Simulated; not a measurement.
# Mn2Se4Cs4, r2SCAN with spin-orbit coupling: a self-consistent calculation at fixed positions

Program: an electronic-structure code (development build), plane waves with its own PAW datasets. The cell is strained, with displaced atoms. It was generated, and needn't be a real material.

## Input

Lengths are in Å, energies in eV and positions fractional. Keys for the starting density, mixing and convergence are left out.

```yaml
crystal:
  lattice:
    - [0.095491, 0.090369, 6.561586]
    - [7.60277, 0.254609, 0.108421]
    - [3.993905, 7.344658, -3.129758]
  atoms:
    - { symbol: Mn, position: [0.205747, 0.022016, 0.986685] }
    - { symbol: Mn, position: [0.748666, 0.990475, 0.004197] }
    - { symbol: Se, position: [0.91469, 0.267107, 0.828057] }
    - { symbol: Se, position: [0.100267, 0.727499, 0.200243] }
    - { symbol: Se, position: [0.617917, 0.057284, 0.208442] }
    - { symbol: Se, position: [0.391776, 0.92098, 0.783226] }
    - { symbol: Cs, position: [0.129779, 0.211958, 0.278303] }
    - { symbol: Cs, position: [0.889769, 0.821693, 0.705691] }
    - { symbol: Cs, position: [0.350886, 0.467727, 0.711157] }
    - { symbol: Cs, position: [0.66364, 0.506696, 0.296673] }
kpoints:
  mp_grid: { grid: [3, 3, 3], shift: [0.0, 0.5, 0.5] }
magnetization:
  noncollinear: true
  spin_orbit: true
scf:
  occupations: { method: fermi_dirac, width: 0.0282 }
hamiltonian:
  pseudopotentials: { kind: paw_fr }
  xc: r2scan
basis:
  ecutwfc: 500
```

## Result

- Free energy: -52402.2586 eV per cell, -5240.2259 eV per atom (its zero depends on the PAW datasets)
- Energy extrapolated to zero smearing: -52402.2551 eV per cell
- Valence electrons: 130
- k-points at the start of the run: 14
- Spin: spinor wavefunctions, with every site's spin moment under 0.01 μB

Electrons near each atom are the smooth valence density's integral over a sphere (radii in Å: Mn 1.40, Se 1.40, Cs 1.40). The spheres may overlap, only waves up to 11 Å⁻¹ are summed, and the values aren't ionic charges.

| Atom | Electrons |
|---|---|
| Mn 1 | 14.41 |
| Mn 2 | 14.23 |
| Se 3 | 15.27 |
| Se 4 | 15.09 |
| Se 5 | 15.01 |
| Se 6 | 14.98 |
| Cs 7 | 6.70 |
| Cs 8 | 6.70 |
| Cs 9 | 6.70 |
| Cs 10 | 6.69 |

Long-wave Fourier components of the smooth valence density, as the integral over the cell of the density times exp(-iG·r), in electrons:

| h k l | d, Å | Re | Im |
|---|---|---|---|
| 0 0 1 | 7.249 | 39.5 | -0.13 |
| 0 1 1 | 6.913 | 39.0 | -1.61 |
| 0 1 0 | 6.548 | 41.5 | -0.81 |
| 1 0 0 | 6.034 | 7.98 | -0.29 |
| 1 0 -1 | 5.918 | 0.65 | 2.11 |
| 1 1 0 | 5.031 | 2.19 | 0.25 |
| 1 -1 -1 | 4.896 | 2.23 | 2.07 |
| 1 1 1 | 4.261 | 31.2 | -0.67 |
| 0 1 2 | 4.204 | 27.7 | -5.88 |
| 1 -1 -2 | 4.102 | 32.6 | 1.50 |
| 1 1 -1 | 4.015 | -26.4 | -2.89 |
| 1 -1 0 | 4.014 | -21.3 | 4.08 |
| 0 1 -1 | 3.959 | 23.7 | -4.67 |
| 1 0 1 | 3.939 | 12.6 | 0.73 |

A later search on this cell and these settings reached a state 716 meV per atom lower, so the state above isn't the ground state.
